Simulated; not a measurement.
# NaH, a composed functional: a self-consistent calculation at fixed positions

Program: an electronic-structure code (development build), plane waves with its own PAW datasets. The cell matches entry 9008680 of the Crystallography Open Database, at 1.006 times its volume per atom.

## Input

Lengths are in Å, energies in eV and positions fractional. Keys for the starting density, mixing and convergence are left out.

```yaml
crystal:
  lattice:
    - [0.0, 2.444615, 2.444615]
    - [2.444615, 0.0, 2.444615]
    - [2.444615, 2.444615, 0.0]
  atoms:
    - { symbol: Na, position: [0.0, 0.0, 0.0] }
    - { symbol: H, position: [0.5, 0.5, 0.5] }
kpoints:
  mp_grid: { grid: [4, 4, 4], shift: [0, 0, 0] }
magnetization:
  spin_polarized: false
scf:
  occupations: { method: methfessel_paxton, width: 0.1703 }
hamiltonian:
  pseudopotentials: { kind: paw }
  xc: { exchange: pbe, correlation: pbe, exx: { coeff: 0.311 } }
basis:
  ecutwfc: 420
```

## Result

The hybrid ran on the mesh above. Its free energy and density were then corrected to a 6×6×6 mesh, by adding the change that a PBE run showed between the two meshes.

- Free energy: -1503.1498 eV per cell, -751.5749 eV per atom (its zero depends on the PAW datasets)
- Valence electrons: 10
- k-points at the start of the run: 8
- Spin: not polarised

Electrons near each atom are the smooth valence density's integral over a sphere (radii in Å: Na 1.40, H 0.66). The spheres may overlap, only waves up to 11 Å⁻¹ are summed, and the values aren't ionic charges.

| Atom | Electrons |
|---|---|
| Na 1 | 8.26 |
| H 2 | 0.62 |

Long-wave Fourier components of the smooth valence density, as its integral over the cell times exp(-iG·r), in electrons:

| h k l | d, Å | Re | Im |
|---|---|---|---|
| 0 0 1 | 2.823 | 5.72 | 0.00 |
| 0 1 0 | 2.823 | 5.72 | 0.00 |
| 1 0 0 | 2.823 | 5.72 | 0.00 |
| 1 1 1 | 2.823 | 5.72 | 0.00 |
| 0 1 1 | 2.445 | 6.73 | 0.00 |
| 1 0 1 | 2.445 | 6.73 | 0.00 |
| 1 1 0 | 2.445 | 6.73 | 0.00 |
| 0 1 -1 | 1.729 | 5.04 | 0.00 |
| 1 0 -1 | 1.729 | 5.04 | 0.00 |
| 1 1 2 | 1.729 | 5.04 | 0.00 |
| 1 -1 0 | 1.729 | 5.04 | 0.00 |
| 1 2 1 | 1.729 | 5.04 | 0.00 |
| 2 1 1 | 1.729 | 5.04 | 0.00 |
| 0 1 2 | 1.474 | 3.69 | 0.00 |

This state isn't known to be the ground state.
